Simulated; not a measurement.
# Mn2Fe4Si2, RPBE: a self-consistent calculation at fixed positions

Program: an electronic-structure code (development build), plane waves with its own PAW datasets. The cell is a slab in vacuum. It was generated, and needn't be a real material.

## Input

Lengths are in Å, energies in eV and positions fractional. Keys for the starting density, mixing and convergence are left out.

```yaml
crystal:
  lattice:
    - [4.077033, 0.0, 0.0]
    - [-2.218899, -3.465514, 0.0]
    - [0.0, 0.0, 22.64460609]
  atoms:
    - { symbol: Mn, position: [0.71842, 0.315972, 0.47905556] }
    - { symbol: Mn, position: [0.373366, 0.633402, 0.62463467] }
    - { symbol: Fe, position: [0.753219, 0.297304, 0.37536533] }
    - { symbol: Fe, position: [0.353378, 0.622173, 0.52491944] }
    - { symbol: Fe, position: [0.013085, 0.964169, 0.44420971] }
    - { symbol: Fe, position: [0.762022, 0.301393, 0.5847937] }
    - { symbol: Si, position: [0.372953, 0.647566, 0.40577964] }
    - { symbol: Si, position: [0.044637, 0.97488, 0.54471872] }
kpoints:
  mp_grid: { grid: [5, 5, 1], shift: [0.0, 0.0, 0.0] }
magnetization:
  spin_polarized: false
scf:
  occupations: { method: fermi_dirac }
  lower_state_search: "off"
hamiltonian:
  pseudopotentials: { kind: paw }
  xc: rpbe
efield:
  axis: 3
  dipole_correction: true
basis:
  ecutwfc: 420
```

## Result

- Free energy: -27021.0568 eV per cell, -3377.6321 eV per atom (its zero depends on the PAW datasets)
- Energy extrapolated to zero smearing: -27020.7283 eV per cell
- Valence electrons: 102
- k-points at the start of the run: 13
- Spin: not polarised

Electrons near each atom are the smooth valence density's integral over a sphere (radii in Å: Mn 1.40, Fe 1.40, Si 1.40). The spheres may overlap, only waves up to 11 Å⁻¹ are summed, and the values aren't ionic charges.

| Atom | Electrons |
|---|---|
| Mn 1 | 14.94 |
| Mn 2 | 14.37 |
| Fe 3 | 15.67 |
| Fe 4 | 16.29 |
| Fe 5 | 16.08 |
| Fe 6 | 16.03 |
| Si 7 | 3.64 |
| Si 8 | 3.86 |

Long-wave Fourier components of the smooth valence density, as its integral over the cell times exp(-iG·r), in electrons:

| h k l | d, Å | Re | Im |
|---|---|---|---|
| 0 0 1 | 22.645 | -87.9 | 1.33 |
| 0 0 2 | 11.322 | 53.0 | -2.13 |
| 0 0 3 | 7.548 | -14.6 | 1.90 |
| 0 0 4 | 5.661 | -10.6 | -0.31 |
| 0 0 5 | 4.529 | 15.8 | -2.59 |
| 0 0 6 | 3.774 | -5.91 | 6.14 |
| 1 -1 0 | 3.593 | -22.6 | 7.90 |
| 1 -1 1 | 3.549 | 6.06 | -6.74 |
| 1 -1 -1 | 3.549 | 29.5 | -5.03 |
| 0 1 0 | 3.466 | -15.7 | -12.7 |
| 1 0 0 | 3.433 | -3.42 | 15.2 |
| 0 1 1 | 3.426 | 3.28 | 1.72 |
| 0 1 -1 | 3.426 | 21.6 | 19.1 |
| 1 -1 2 | 3.425 | 11.8 | 5.33 |

This state isn't known to be the ground state.
